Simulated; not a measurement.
# Zn7Ce4, a composed functional: a self-consistent calculation at fixed positions

Program: an electronic-structure code (development build), plane waves with its own PAW datasets. The cell is a crystal's, with a point defect. It was generated, and needn't be a real material.

## Input

Lengths are in Å, energies in eV and positions fractional. Keys for the starting density, mixing and convergence are left out.

```yaml
crystal:
  lattice:
    - [-2.481962, 3.826566, 3.760782]
    - [6.993459, 3.826862, 3.481016]
    - [2.482202, 3.723781, -3.657274]
  atoms:
    - { symbol: Zn, position: [0.151878, 0.084347, 0.894544] }
    - { symbol: Zn, position: [0.642796, 0.580848, 0.901944] }
    - { symbol: Zn, position: [0.514091, 0.088352, 0.287481] }
    - { symbol: Zn, position: [0.012033, 0.576863, 0.258316] }
    - { symbol: Zn, position: [0.353833, 0.418371, 0.1096] }
    - { symbol: Zn, position: [0.851841, 0.905903, 0.103831] }
    - { symbol: Zn, position: [0.477597, 0.912839, 0.721724] }
    - { symbol: Ce, position: [0.541357, 0.248667, 0.712595] }
    - { symbol: Ce, position: [0.029171, 0.757805, 0.714445] }
    - { symbol: Ce, position: [0.969881, 0.24276, 0.263505] }
    - { symbol: Ce, position: [0.488835, 0.731335, 0.293129] }
kpoints:
  mp_grid: { grid: [3, 3, 4], shift: [0.5, 0.0, 0.0] }
magnetization:
  spin_polarized: false
scf:
  occupations: { method: fermi_dirac, width: 0.0301 }
  lower_state_search: standard
hamiltonian:
  pseudopotentials: { kind: paw }
  xc: { exchange: r2scan, correlation: pbe }
basis:
  ecutwfc: 500
```

## Result

- Free energy: -49631.5733 eV per cell, -4511.9612 eV per atom (its zero depends on the PAW datasets)
- Energy extrapolated to zero smearing: -49631.5392 eV per cell
- Valence electrons: 132
- k-points at the start of the run: 19
- Spin: not polarised

Electrons near each atom are the smooth valence density's integral over a sphere (radii in Å: Zn 1.40, Ce 1.40). The spheres may overlap, only waves up to 11 Å⁻¹ are summed, and the values aren't ionic charges.

| Atom | Electrons |
|---|---|
| Zn 1 | 11.22 |
| Zn 2 | 11.38 |
| Zn 3 | 11.34 |
| Zn 4 | 11.31 |
| Zn 5 | 11.36 |
| Zn 6 | 11.33 |
| Zn 7 | 11.39 |
| Ce 8 | 9.26 |
| Ce 9 | 9.26 |
| Ce 10 | 9.27 |
| Ce 11 | 9.28 |

Long-wave Fourier components of the smooth valence density, as its integral over the cell times exp(-iG·r), in electrons:

| h k l | d, Å | Re | Im |
|---|---|---|---|
| 0 1 0 | 7.718 | 8.50 | 5.61 |
| 1 0 0 | 5.581 | -11.2 | 0.06 |
| 0 1 1 | 5.501 | -9.34 | 10.7 |
| 1 1 0 | 5.309 | -13.6 | 5.12 |
| 0 0 1 | 5.163 | 21.9 | -11.0 |
| 1 0 -1 | 4.422 | 2.32 | 9.96 |
| 1 -1 -1 | 4.079 | 10.1 | -5.44 |
| 0 2 1 | 4.011 | 11.2 | -3.56 |
| 1 -1 0 | 4.006 | 6.00 | -4.72 |
| 0 2 0 | 3.859 | 7.14 | -8.88 |
| 1 1 1 | 3.774 | 21.5 | 7.36 |
| 1 2 0 | 3.716 | -4.03 | -8.05 |
| 0 1 -1 | 3.638 | 1.76 | -10.1 |
| 1 1 -1 | 3.633 | -10.4 | -10.0 |

This state isn't known to be the ground state.
